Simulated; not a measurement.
# CH2O2, BLYP: a self-consistent calculation at fixed positions

Program: an electronic-structure code (development build), plane waves with its own PAW datasets. The system is an isolated atom, molecule or cluster in a periodic box.

## Input

Lengths are in Å, energies in eV and positions fractional. Keys for the starting density, mixing and convergence are left out.

```yaml
crystal:
  lattice:
    - [12.04532, 0.0, 0.0]
    - [0.0, 12.04532, 0.0]
    - [0.0, 0.0, 12.04532]
  atoms:
    - { symbol: C, position: [0.5, 0.5, 0.5] }
    - { symbol: H, position: [0.546595747, 0.546595747, 0.546595747] }
    - { symbol: H, position: [0.546595747, 0.453404253, 0.453404253] }
    - { symbol: O, position: [0.439003635, 0.560996365, 0.439003635] }
    - { symbol: O, position: [0.439003635, 0.439003635, 0.560996365] }
kpoints:
  mp_grid: { grid: [1, 1, 1], shift: [0.0, 0.0, 0.0] }
magnetization:
  spin_polarized: false
scf:
  occupations: { method: gaussian, width: 0.0929 }
  lower_state_search: "off"
hamiltonian:
  pseudopotentials: { kind: paw }
  xc: blyp
basis:
  ecutwfc: 420
```

## Result

- Free energy: -1415.2907 eV per cell, -283.0581 eV per atom (its zero depends on the PAW datasets)
- Energy extrapolated to zero smearing: -1415.2516 eV per cell
- Valence electrons: 18
- k-points at the start of the run: 1
- Spin: not polarised

Electrons near each atom are the smooth valence density's integral over a sphere (radii in Å: C 1.06, H 0.66, O 0.95). The spheres may overlap, only waves up to 11 Å⁻¹ are summed, and the values aren't ionic charges.

| Atom | Electrons |
|---|---|
| C 1 | 6.10 |
| H 2 | 0.98 |
| H 3 | 0.98 |
| O 4 | 5.76 |
| O 5 | 5.76 |

Long-wave Fourier components of the smooth valence density, as its integral over the cell times exp(-iG·r), in electrons:

| h k l | d, Å | Re | Im |
|---|---|---|---|
| 0 0 1 | 12.045 | -16.6 | 0.00 |
| 0 1 0 | 12.045 | -16.6 | 0.00 |
| 1 0 0 | 12.045 | -16.6 | -4.10 |
| 0 1 1 | 8.517 | 16.9 | 0.00 |
| 0 1 -1 | 8.517 | 13.7 | 0.00 |
| 1 0 1 | 8.517 | 15.2 | 3.69 |
| 1 0 -1 | 8.517 | 15.2 | 3.69 |
| 1 1 0 | 8.517 | 15.2 | 3.69 |
| 1 -1 0 | 8.517 | 15.2 | 3.69 |
| 1 1 1 | 6.954 | -15.5 | -3.98 |
| 1 1 -1 | 6.954 | -12.6 | -2.67 |
| 1 -1 1 | 6.954 | -12.6 | -2.67 |
| 1 -1 -1 | 6.954 | -15.5 | -3.98 |
| 0 0 2 | 6.023 | 12.8 | 0.00 |

This state isn't known to be the ground state.
